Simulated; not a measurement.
# Rh4Ga8Li4, PBE: a self-consistent calculation at fixed positions

Program: an electronic-structure code (development build), plane waves with its own PAW datasets. The cell is strained, with displaced atoms. It was generated, and needn't be a real material.

## Input

Lengths are in Å, energies in eV and positions fractional. Keys for the starting density, mixing and convergence are left out.

```yaml
crystal:
  lattice:
    - [-3.050858, 3.067467, 6.111537]
    - [3.051407, -3.066972, 6.111564]
    - [3.046309, 3.062396, 0.000261]
  atoms:
    - { symbol: Rh, position: [0.974299, 0.025512, 0.066016] }
    - { symbol: Rh, position: [0.005646, 0.542537, 0.513081] }
    - { symbol: Rh, position: [0.49766, 0.038159, 0.453337] }
    - { symbol: Rh, position: [0.494788, 0.500791, 0.955487] }
    - { symbol: Ga, position: [0.131019, 0.139184, 0.39255] }
    - { symbol: Ga, position: [0.125734, 0.651206, 0.037508] }
    - { symbol: Ga, position: [0.682498, 0.070769, 0.987553] }
    - { symbol: Ga, position: [0.618982, 0.614008, 0.491952] }
    - { symbol: Ga, position: [0.427816, 0.339594, 0.521745] }
    - { symbol: Ga, position: [0.372986, 0.856418, 0.965839] }
    - { symbol: Ga, position: [0.870697, 0.379122, 0.022482] }
    - { symbol: Ga, position: [0.860878, 0.881358, 0.512314] }
    - { symbol: Li, position: [0.250738, 0.242372, 0.981736] }
    - { symbol: Li, position: [0.267441, 0.773136, 0.502172] }
    - { symbol: Li, position: [0.72183, 0.277185, 0.473733] }
    - { symbol: Li, position: [0.753357, 0.730651, 0.025384] }
kpoints:
  mp_grid: { grid: [3, 3, 4], shift: [0.5, 0.5, 0.5] }
magnetization:
  spin_polarized: false
scf:
  occupations: { method: fermi_dirac }
  lower_state_search: "off"
hamiltonian:
  pseudopotentials: { kind: paw }
  xc: pbe
basis:
  ecutwfc: 420
```

## Result

- Free energy: -56698.7084 eV per cell, -3543.6693 eV per atom (its zero depends on the PAW datasets)
- Energy extrapolated to zero smearing: -56698.6094 eV per cell
- Valence electrons: 184
- k-points at the start of the run: 18
- Spin: not polarised

Electrons near each atom are the smooth valence density's integral over a sphere (radii in Å: Rh 1.40, Ga 1.40, Li 1.40). The spheres may overlap, only waves up to 11 Å⁻¹ are summed, and the values aren't ionic charges.

| Atom | Electrons |
|---|---|
| Rh 1 | 16.80 |
| Rh 2 | 16.30 |
| Rh 3 | 16.54 |
| Rh 4 | 16.46 |
| Ga 5 | 12.36 |
| Ga 6 | 12.13 |
| Ga 7 | 12.62 |
| Ga 8 | 12.11 |
| Ga 9 | 12.56 |
| Ga 10 | 12.08 |
| Ga 11 | 12.08 |
| Ga 12 | 12.30 |
| Li 13 | 3.02 |
| Li 14 | 3.10 |
| Li 15 | 3.38 |
| Li 16 | 3.18 |

Long-wave Fourier components of the smooth valence density, as its integral over the cell times exp(-iG·r), in electrons:

| h k l | d, Å | Re | Im |
|---|---|---|---|
| 0 1 0 | 7.062 | 3.29 | 0.41 |
| 1 0 0 | 7.062 | -1.26 | 7.04 |
| 1 1 0 | 6.112 | 5.20 | 7.36 |
| 1 -1 0 | 4.326 | 1.22 | -1.38 |
| 0 0 1 | 4.319 | 0.71 | -10.8 |
| 1 0 1 | 3.692 | 4.55 | -12.8 |
| 0 1 -1 | 3.692 | 8.32 | 15.5 |
| 1 2 0 | 3.686 | -4.89 | 6.83 |
| 2 1 0 | 3.686 | -9.32 | 2.70 |
| 0 1 1 | 3.678 | -3.75 | -8.94 |
| 1 0 -1 | 3.678 | 8.94 | 12.9 |
| 0 2 0 | 3.531 | 34.3 | -13.6 |
| 2 0 0 | 3.531 | 36.8 | 4.33 |
| 1 1 1 | 3.528 | 33.8 | -6.39 |

This state isn't known to be the ground state.
